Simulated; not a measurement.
# Se2Mn2, PBE +U with spin-orbit coupling: a self-consistent calculation at fixed positions

Program: an electronic-structure code (development build), plane waves with its own PAW datasets. The cell is a known structure type with other elements put in, at an estimated volume. It was generated, and needn't be a real material.

## Input

Lengths are in Å, energies in eV and positions fractional. Keys for the starting density, mixing and convergence are left out.

```yaml
crystal:
  lattice:
    - [1.84843, 3.201572, 0.0]
    - [-1.84843, 3.201572, 0.0]
    - [0.0, 0.0, 5.600997]
  atoms:
    - { symbol: Se, position: [0.3333, 0.3334, 0.25] }
    - { symbol: Se, position: [0.6666, 0.6667, 0.75] }
    - { symbol: Mn, position: [0.0, 0.0, 0.0], spin: 4.5, spin_axis: [0.0, 0.0, 1.0] }
    - { symbol: Mn, position: [0.0, 0.0, 0.5], spin: -4.5, spin_axis: [0.0, 0.0, 1.0] }
kpoints:
  mp_grid: { grid: [6, 6, 3], shift: [0.0, 0.0, 0.0] }
magnetization:
  noncollinear: true
  spin_orbit: true
scf:
  occupations: { method: fermi_dirac }
hamiltonian:
  pseudopotentials: { kind: paw_fr }
  xc: pbe
  hubbard:
    projectors: all-electron-ortho-atomic
    sites: [{ species: Mn, l: d, u: 5.97, j: 0.44 }]
basis:
  ecutwfc: 420
```

## Result

- Free energy: -18734.4401 eV per cell, -4683.6100 eV per atom (its zero depends on the PAW datasets)
- Energy extrapolated to zero smearing: -18734.4401 eV per cell
- Valence electrons: 62
- k-points at the start of the run: 39
- Spin: spinor wavefunctions
- Total spin moment of the cell: about (0.0, 0.0, 0.0) μB

Electrons near each atom are the smooth valence density's integral over a sphere (radii in Å: Se 1.40, Mn 1.40). The spheres may overlap, only waves up to 11 Å⁻¹ are summed, and the values aren't ionic charges. The spin moments are the program's own, under a smooth weight round each atom that overlaps its neighbours', so an atom can show some of a neighbour's spin and they needn't add up to the total.

| Atom | Electrons | Spin moment (x, y, z), μB |
|---|---|---|
| Se 1 | 15.44 | 0.00, 0.00, 0.00 |
| Se 2 | 15.44 | 0.00, 0.00, 0.00 |
| Mn 3 | 14.32 | 0.00, 0.00, 4.07 |
| Mn 4 | 14.32 | 0.00, 0.00, -4.07 |

Eigenvalues of the Hubbard occupation matrices (spin and orbital together):

- Mn 3 3d: 0.03 0.03 0.05 0.16 0.16 0.99 0.99 0.99 0.99 0.99
- Mn 4 3d: 0.03 0.03 0.05 0.16 0.16 0.99 0.99 0.99 0.99 0.99

Long-wave Fourier components of the smooth valence density, as its integral over the cell times exp(-iG·r), in electrons:

| h k l | d, Å | Re | Im |
|---|---|---|---|
| 0 1 0 | 3.202 | 10.0 | 0.00 |
| 1 0 0 | 3.202 | 10.0 | 0.00 |
| 1 1 0 | 3.202 | 10.0 | 0.00 |
| 0 0 2 | 2.800 | -1.10 | 0.00 |
| 0 1 1 | 2.780 | -18.0 | 0.01 |
| 0 1 -1 | 2.780 | 18.0 | -0.01 |
| 1 0 1 | 2.780 | -18.0 | -0.01 |
| 1 0 -1 | 2.780 | 18.0 | 0.01 |
| 1 1 1 | 2.780 | 18.0 | 0.00 |
| 1 1 -1 | 2.780 | -18.0 | 0.00 |
| 0 1 2 | 2.108 | 24.1 | 0.00 |
| 0 1 -2 | 2.108 | 24.1 | 0.00 |
| 1 0 2 | 2.108 | 24.1 | 0.00 |
| 1 0 -2 | 2.108 | 24.1 | 0.00 |

This state isn't known to be the ground state.
